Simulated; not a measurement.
# OsBr6K, a composed functional: a self-consistent calculation at fixed positions

Program: an electronic-structure code (development build), plane waves with its own PAW datasets. The cell is a known structure type with other elements put in, at an estimated volume. It was generated, and needn't be a real material.

## Input

Lengths are in Å, energies in eV and positions fractional. Keys for the starting density, mixing and convergence are left out.

```yaml
crystal:
  lattice:
    - [6.42473904, 0.0, 0.0]
    - [-0.80300903, 6.37435521, 0.0]
    - [-0.80300903, -0.91050798, 6.30900045]
  atoms:
    - { symbol: Os, position: [0.0, 0.0, 0.0] }
    - { symbol: Br, position: [0.717, 0.789, 0.103] }
    - { symbol: Br, position: [0.103, 0.717, 0.789] }
    - { symbol: Br, position: [0.789, 0.103, 0.717] }
    - { symbol: Br, position: [0.283, 0.211, 0.897] }
    - { symbol: Br, position: [0.897, 0.283, 0.211] }
    - { symbol: Br, position: [0.211, 0.897, 0.283] }
    - { symbol: K, position: [0.5, 0.5, 0.5] }
kpoints:
  mp_grid: { grid: [3, 3, 3], shift: [0.5, 0.5, 0.5] }
magnetization:
  spin_polarized: false
scf:
  occupations: { method: fermi_dirac, width: 0.0973 }
  lower_state_search: "off"
hamiltonian:
  pseudopotentials: { kind: paw }
  xc: { exchange: { b88: 0.51, rpw86: 0.49 }, correlation: pbe }
basis:
  ecutwfc: 420
```

## Result

- Free energy: -29829.4783 eV per cell, -3728.6848 eV per atom (its zero depends on the PAW datasets)
- Energy extrapolated to zero smearing: -29829.3339 eV per cell
- Valence electrons: 67
- k-points at the start of the run: 6
- Spin: not polarised

Electrons near each atom are the smooth valence density's integral over a sphere (radii in Å: Os 1.40, Br 1.40, K 1.40). The spheres may overlap, only waves up to 11 Å⁻¹ are summed, and the values aren't ionic charges.

| Atom | Electrons |
|---|---|
| Os 1 | 15.27 |
| Br 2 | 6.19 |
| Br 3 | 6.19 |
| Br 4 | 6.19 |
| Br 5 | 6.19 |
| Br 6 | 6.19 |
| Br 7 | 6.19 |
| K 8 | 7.77 |

Long-wave Fourier components of the smooth valence density, as its integral over the cell times exp(-iG·r), in electrons:

| h k l | d, Å | Re | Im |
|---|---|---|---|
| 0 1 0 | 6.309 | 15.9 | 0.00 |
| 0 0 1 | 6.309 | 15.9 | 0.00 |
| 1 0 0 | 6.309 | 15.9 | 0.00 |
| 0 1 -1 | 4.819 | 16.7 | 0.00 |
| 1 0 -1 | 4.819 | 16.7 | 0.00 |
| 1 -1 0 | 4.819 | 16.7 | 0.00 |
| 1 1 0 | 4.173 | 19.5 | 0.00 |
| 1 0 1 | 4.173 | 19.5 | 0.00 |
| 0 1 1 | 4.173 | 19.5 | 0.00 |
| 1 1 -1 | 3.829 | 9.83 | 0.00 |
| 1 -1 1 | 3.829 | 9.83 | 0.00 |
| 1 -1 -1 | 3.829 | 9.83 | 0.00 |
| 1 1 1 | 3.212 | -10.6 | 0.00 |
| 0 2 0 | 3.155 | 5.18 | 0.00 |

This state isn't known to be the ground state.
